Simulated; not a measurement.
# TeTb, a composed functional: a self-consistent calculation at fixed positions

Program: an electronic-structure code (development build), plane waves with its own PAW datasets. The cell is a known structure type with other elements put in, at an estimated volume. It was generated, and needn't be a real material.

## Input

Lengths are in Å, energies in eV and positions fractional. Keys for the starting density, mixing and convergence are left out.

```yaml
crystal:
  lattice:
    - [0.0, 3.267336, 3.267336]
    - [3.267336, 0.0, 3.267336]
    - [3.267336, 3.267336, 0.0]
  atoms:
    - { symbol: Te, position: [0.5, 0.5, 0.5] }
    - { symbol: Tb, position: [0.0, 0.0, 0.0] }
kpoints:
  mp_grid: { grid: [5, 5, 5], shift: [0.0, 0.0, 0.0] }
magnetization:
  spin_polarized: false
scf:
  occupations: { method: fermi_dirac }
  lower_state_search: "off"
hamiltonian:
  pseudopotentials: { kind: paw }
  xc: { exchange: b88, correlation: none }
basis:
  ecutwfc: 420
```

## Result

- Free energy: -16794.7998 eV per cell, -8397.3999 eV per atom (its zero depends on the PAW datasets)
- Energy extrapolated to zero smearing: -16794.3564 eV per cell
- Valence electrons: 35
- k-points at the start of the run: 10
- Spin: not polarised

Electrons near each atom are the smooth valence density's integral over a sphere (radii in Å: Te 1.40, Tb 1.40). The spheres may overlap, only waves up to 11 Å⁻¹ are summed, and the values aren't ionic charges.

| Atom | Electrons |
|---|---|
| Te 1 | 14.25 |
| Tb 2 | 16.78 |

Long-wave Fourier components of the smooth valence density, as its integral over the cell times exp(-iG·r), in electrons:

| h k l | d, Å | Re | Im |
|---|---|---|---|
| 0 1 0 | 3.773 | 2.26 | 0.00 |
| 1 0 0 | 3.773 | 2.26 | 0.00 |
| 1 1 1 | 3.773 | 2.26 | 0.00 |
| 0 0 1 | 3.773 | 2.26 | 0.00 |
| 0 1 1 | 3.267 | 22.5 | 0.00 |
| 1 0 1 | 3.267 | 22.5 | 0.00 |
| 1 1 0 | 3.267 | 22.5 | 0.00 |
| 1 2 1 | 2.310 | 16.4 | 0.00 |
| 2 1 1 | 2.310 | 16.4 | 0.00 |
| 0 1 -1 | 2.310 | 16.4 | 0.00 |
| 1 0 -1 | 2.310 | 16.4 | 0.00 |
| 1 1 2 | 2.310 | 16.4 | 0.00 |
| 1 -1 0 | 2.310 | 16.4 | 0.00 |
| 0 1 2 | 1.970 | 1.89 | 0.00 |

A later search on this cell and these settings reached a lower state, so the state above isn't the ground state.
